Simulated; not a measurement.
# Ni4W, a composed functional: a self-consistent calculation at fixed positions

Program: an electronic-structure code (development build), plane waves with its own PAW datasets. The cell is strained, with displaced atoms. It was generated, and needn't be a real material.

## Input

Lengths are in Å, energies in eV and positions fractional. Keys for the starting density, mixing and convergence are left out.

```yaml
crystal:
  lattice:
    - [-0.009116, -0.008857, 3.560272]
    - [2.867756, -2.907086, 1.779927]
    - [2.861966, 2.892181, -1.794629]
  atoms:
    - { symbol: Ni, position: [0.406824, 0.79584, 0.645601] }
    - { symbol: Ni, position: [0.244026, 0.376693, 0.813552] }
    - { symbol: Ni, position: [0.578363, 0.196229, 0.402721] }
    - { symbol: Ni, position: [0.788606, 0.615701, 0.197549] }
    - { symbol: W, position: [0.966009, 0.954535, 0.954318] }
kpoints:
  mp_grid: { grid: [4, 3, 3], shift: [0, 0, 0] }
magnetization:
  spin_polarized: false
scf:
  occupations: { method: fermi_dirac, width: 0.0137 }
hamiltonian:
  pseudopotentials: { kind: paw }
  xc: { preset: r2scan0, exx: 0.391 }
basis:
  ecutwfc: 500
```

## Result

The hybrid ran on the mesh above. Its free energy and density were then corrected to a 6×5×5 mesh, by adding the change that an r2SCAN run showed between the two meshes.

- Free energy: -33750.9174 eV per cell, -6750.1835 eV per atom (its zero depends on the PAW datasets)
- Valence electrons: 86
- k-points at the start of the run: 19
- Spin: not polarised

Electrons near each atom are the smooth valence density's integral over a sphere (radii in Å: Ni 1.38, W 1.40). The spheres may overlap, only waves up to 11 Å⁻¹ are summed, and the values aren't ionic charges.

| Atom | Electrons |
|---|---|
| Ni 1 | 18.45 |
| Ni 2 | 18.23 |
| Ni 3 | 18.02 |
| Ni 4 | 18.10 |
| W 5 | 12.63 |

Long-wave Fourier components of the smooth valence density, as the integral over the cell of the density times exp(-iG·r), in electrons:

| h k l | d, Å | Re | Im |
|---|---|---|---|
| 0 1 0 | 4.083 | -3.82 | 2.38 |
| 0 0 1 | 4.062 | -1.85 | 5.71 |
| 1 1 -1 | 3.039 | -6.81 | -3.96 |
| 1 0 -1 | 3.031 | -9.65 | 2.52 |
| 1 0 0 | 3.026 | -12.8 | 0.08 |
| 1 1 0 | 3.017 | -8.88 | 5.66 |
| 0 1 -1 | 2.895 | -5.80 | 0.69 |
| 0 1 1 | 2.865 | -7.65 | 6.65 |
| 1 2 -1 | 2.096 | -3.62 | -2.42 |
| 1 1 -2 | 2.095 | 46.0 | 7.37 |
| 1 -1 0 | 2.092 | 0.16 | -2.19 |
| 1 -1 -1 | 2.088 | 46.4 | 0.36 |
| 1 0 -2 | 2.087 | -3.04 | 2.69 |
| 1 2 0 | 2.083 | 46.2 | 3.80 |

This state isn't known to be the ground state. Spin polarisation was switched off, and a magnetic state may lie much lower.
